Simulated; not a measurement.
# Bi2CO5Te4Ag2Sb2, r2SCAN: a self-consistent calculation at fixed positions

Program: an electronic-structure code (development build), plane waves with its own PAW datasets. The cell is a stack of two films. It was generated, and needn't be a real material.

## Input

Lengths are in Å, energies in eV and positions fractional. Keys for the starting density, mixing and convergence are left out.

```yaml
crystal:
  lattice:
    - [4.187372, 0.009396, -0.000595]
    - [2.077297, -7.306802, -0.034788]
    - [-0.001764, 0.058652, 12.574095]
  atoms:
    - { symbol: Bi, position: [0.059409, 0.111892, 0.047419] }
    - { symbol: Bi, position: [0.693359, 0.855011, 0.245039] }
    - { symbol: C, position: [0.371567, 0.488883, 0.142623] }
    - { symbol: O, position: [0.662598, 0.924666, 0.073169] }
    - { symbol: O, position: [0.130991, 0.994247, 0.219865] }
    - { symbol: O, position: [0.646283, 0.547689, 0.134686] }
    - { symbol: O, position: [0.046392, 0.558664, 0.131281] }
    - { symbol: O, position: [0.483139, 0.294374, 0.172741] }
    - { symbol: Te, position: [0.175761, 0.484299, 0.365127] }
    - { symbol: Te, position: [0.613887, 0.577678, 0.677189] }
    - { symbol: Te, position: [0.889447, 0.0381, 0.51668] }
    - { symbol: Te, position: [0.356802, 0.125069, 0.840651] }
    - { symbol: Ag, position: [0.264678, 0.303841, 0.602399] }
    - { symbol: Ag, position: [0.707724, 0.390806, 0.919937] }
    - { symbol: Sb, position: [0.528924, 0.755626, 0.442208] }
    - { symbol: Sb, position: [0.982812, 0.857218, 0.759612] }
kpoints:
  mp_grid: { grid: [5, 3, 2], shift: [0.5, 0.5, 0.0] }
magnetization:
  spin_polarized: false
scf:
  occupations: { method: gaussian, width: 0.1089 }
  lower_state_search: "off"
hamiltonian:
  pseudopotentials: { kind: paw }
  xc: r2scan
total_charge: -1
basis:
  ecutwfc: 500
```

## Result

- Free energy: -84082.0100 eV per cell, -5255.1256 eV per atom (its zero depends on the PAW datasets)
- Energy extrapolated to zero smearing: -84081.9829 eV per cell
- Valence electrons: 197
- k-points at the start of the run: 16
- Spin: not polarised

Electrons near each atom are the smooth valence density's integral over a sphere (radii in Å: Bi 1.40, C 1.06, O 0.95, Te 1.40, Ag 1.40, Sb 1.40). The spheres may overlap, only waves up to 11 Å⁻¹ are summed, and the values aren't ionic charges.

| Atom | Electrons |
|---|---|
| Bi 1 | 12.58 |
| Bi 2 | 12.67 |
| C 3 | 5.04 |
| O 4 | 5.53 |
| O 5 | 5.57 |
| O 6 | 5.85 |
| O 7 | 5.87 |
| O 8 | 5.67 |
| Te 9 | 14.04 |
| Te 10 | 14.05 |
| Te 11 | 14.07 |
| Te 12 | 14.17 |
| Ag 13 | 17.90 |
| Ag 14 | 17.92 |
| Sb 15 | 13.05 |
| Sb 16 | 12.91 |

Long-wave Fourier components of the smooth valence density, as its integral over the cell times exp(-iG·r), in electrons:

| h k l | d, Å | Re | Im |
|---|---|---|---|
| 0 0 1 | 12.574 | -1.64 | 2.15 |
| 0 1 0 | 7.311 | -0.48 | -9.41 |
| 0 1 -1 | 6.346 | -13.2 | -18.0 |
| 0 1 1 | 6.295 | 22.2 | -16.5 |
| 0 0 2 | 6.287 | -0.65 | -13.0 |
| 0 1 -2 | 4.789 | 6.08 | -24.1 |
| 0 1 2 | 4.745 | -1.57 | -22.2 |
| 0 0 3 | 4.191 | -14.8 | -0.24 |
| 1 0 0 | 4.030 | -5.44 | 4.71 |
| 1 1 0 | 4.021 | -6.44 | -2.45 |
| 1 0 1 | 3.841 | 0.85 | 12.2 |
| 1 0 -1 | 3.835 | 0.26 | 16.1 |
| 1 1 -1 | 3.833 | 2.64 | -23.0 |
| 1 1 1 | 3.826 | 18.0 | -3.52 |

This state isn't known to be the ground state.
